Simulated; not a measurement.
# Zn2Te2, a composed functional: a self-consistent calculation at fixed positions

Program: an electronic-structure code (development build), plane waves with its own PAW datasets. The cell is strained, with displaced atoms. It was generated, and needn't be a real material.

## Input

Lengths are in Å, energies in eV and positions fractional. Keys for the starting density, mixing and convergence are left out.

```yaml
crystal:
  lattice:
    - [-2.958459, 6.019716, 3.005808]
    - [2.97211, 0.002437, 3.014585]
    - [2.975728, 3.019083, -0.001181]
  atoms:
    - { symbol: Zn, position: [0.991526, 0.077886, 0.909153] }
    - { symbol: Zn, position: [0.527204, 0.509286, 0.010794] }
    - { symbol: Te, position: [0.121762, 0.372701, 0.26278] }
    - { symbol: Te, position: [0.626169, 0.860146, 0.274795] }
kpoints:
  mp_grid: { grid: [2, 3, 3], shift: [0, 0, 0] }
magnetization:
  spin_polarized: false
scf:
  occupations: { method: fermi_dirac }
hamiltonian:
  pseudopotentials: { kind: paw }
  xc: { exchange: pbe, correlation: pbe, exx: { coeff: 0.445 } }
basis:
  ecutwfc: 420
```

## Result

The hybrid ran on the mesh above. Its free energy and density were then corrected to a 3×5×5 mesh, by adding the change that a PBE run showed between the two meshes.

- Free energy: -20612.8955 eV per cell, -5153.2239 eV per atom (its zero depends on the PAW datasets)
- Valence electrons: 56
- k-points at the start of the run: 10
- Spin: not polarised

Electrons near each atom are the smooth valence density's integral over a sphere (radii in Å: Zn 1.40, Te 1.40). The spheres may overlap, only waves up to 11 Å⁻¹ are summed, and the values aren't ionic charges.

| Atom | Electrons |
|---|---|
| Zn 1 | 11.48 |
| Zn 2 | 11.34 |
| Te 3 | 14.32 |
| Te 4 | 14.36 |

Long-wave Fourier components of the smooth valence density, as the integral over the cell of the density times exp(-iG·r), in electrons:

| h k l | d, Å | Re | Im |
|---|---|---|---|
| 1 0 0 | 6.911 | 0.48 | 2.68 |
| 1 0 1 | 3.635 | -0.83 | 6.69 |
| 0 1 0 | 3.631 | -1.68 | -3.22 |
| 0 1 1 | 3.596 | 0.08 | 1.94 |
| 0 0 1 | 3.468 | 14.1 | -16.8 |
| 1 1 1 | 3.466 | 18.8 | 19.7 |
| 1 -1 0 | 3.462 | 17.7 | 24.7 |
| 2 0 0 | 3.455 | 17.8 | -23.2 |
| 2 0 1 | 3.014 | -4.42 | 3.92 |
| 1 1 0 | 3.013 | -2.97 | -6.66 |
| 1 -1 -1 | 2.970 | -1.83 | -1.94 |
| 2 1 1 | 2.763 | 0.39 | 5.51 |
| 1 0 -1 | 2.747 | -0.76 | -3.40 |
| 2 -1 0 | 2.743 | -1.89 | 7.65 |

This state isn't known to be the ground state.
